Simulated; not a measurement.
# LuC3, r2SCAN: a self-consistent calculation at fixed positions

Program: an electronic-structure code (development build), plane waves with its own PAW datasets. The cell is a known structure type with other elements put in, at an estimated volume. It was generated, and needn't be a real material.

## Input

Lengths are in Å, energies in eV and positions fractional. Keys for the starting density, mixing and convergence are left out.

```yaml
crystal:
  lattice:
    - [3.559551, 0.0, 0.0]
    - [0.0, 3.559551, 0.0]
    - [0.0, 0.0, 3.559551]
  atoms:
    - { symbol: Lu, position: [0.0, 0.0, 0.0] }
    - { symbol: C, position: [0.0, 0.5, 0.5] }
    - { symbol: C, position: [0.5, 0.0, 0.5] }
    - { symbol: C, position: [0.5, 0.5, 0.0] }
kpoints:
  mp_grid: { grid: [5, 5, 5], shift: [0.5, 0.5, 0.5] }
magnetization:
  spin_polarized: false
scf:
  occupations: { method: gaussian, width: 0.0403 }
  lower_state_search: "off"
hamiltonian:
  pseudopotentials: { kind: paw }
  xc: r2scan
basis:
  ecutwfc: 500
```

## Result

- Free energy: -15490.4830 eV per cell, -3872.6208 eV per atom (its zero depends on the PAW datasets)
- Energy extrapolated to zero smearing: -15490.4812 eV per cell
- Valence electrons: 37
- k-points at the start of the run: 10
- Spin: not polarised

Electrons near each atom are the smooth valence density's integral over a sphere (radii in Å: Lu 1.40, C 1.06). The spheres may overlap, only waves up to 11 Å⁻¹ are summed, and the values aren't ionic charges.

| Atom | Electrons |
|---|---|
| Lu 1 | 23.14 |
| C 2 | 3.29 |
| C 3 | 3.29 |
| C 4 | 3.29 |

Long-wave Fourier components of the smooth valence density, as its integral over the cell times exp(-iG·r), in electrons:

| h k l | d, Å | Re | Im |
|---|---|---|---|
| 0 0 1 | 3.560 | 16.2 | 0.00 |
| 0 1 0 | 3.560 | 16.2 | 0.00 |
| 1 0 0 | 3.560 | 16.2 | 0.00 |
| 0 1 1 | 2.517 | 13.5 | 0.00 |
| 0 1 -1 | 2.517 | 13.5 | 0.00 |
| 1 0 1 | 2.517 | 13.5 | 0.00 |
| 1 0 -1 | 2.517 | 13.5 | 0.00 |
| 1 1 0 | 2.517 | 13.5 | 0.00 |
| 1 -1 0 | 2.517 | 13.5 | 0.00 |
| 1 1 1 | 2.055 | 16.3 | 0.00 |
| 1 1 -1 | 2.055 | 16.3 | 0.00 |
| 1 -1 1 | 2.055 | 16.3 | 0.00 |
| 1 -1 -1 | 2.055 | 16.3 | 0.00 |
| 0 0 2 | 1.780 | 13.2 | 0.00 |

This state isn't known to be the ground state.
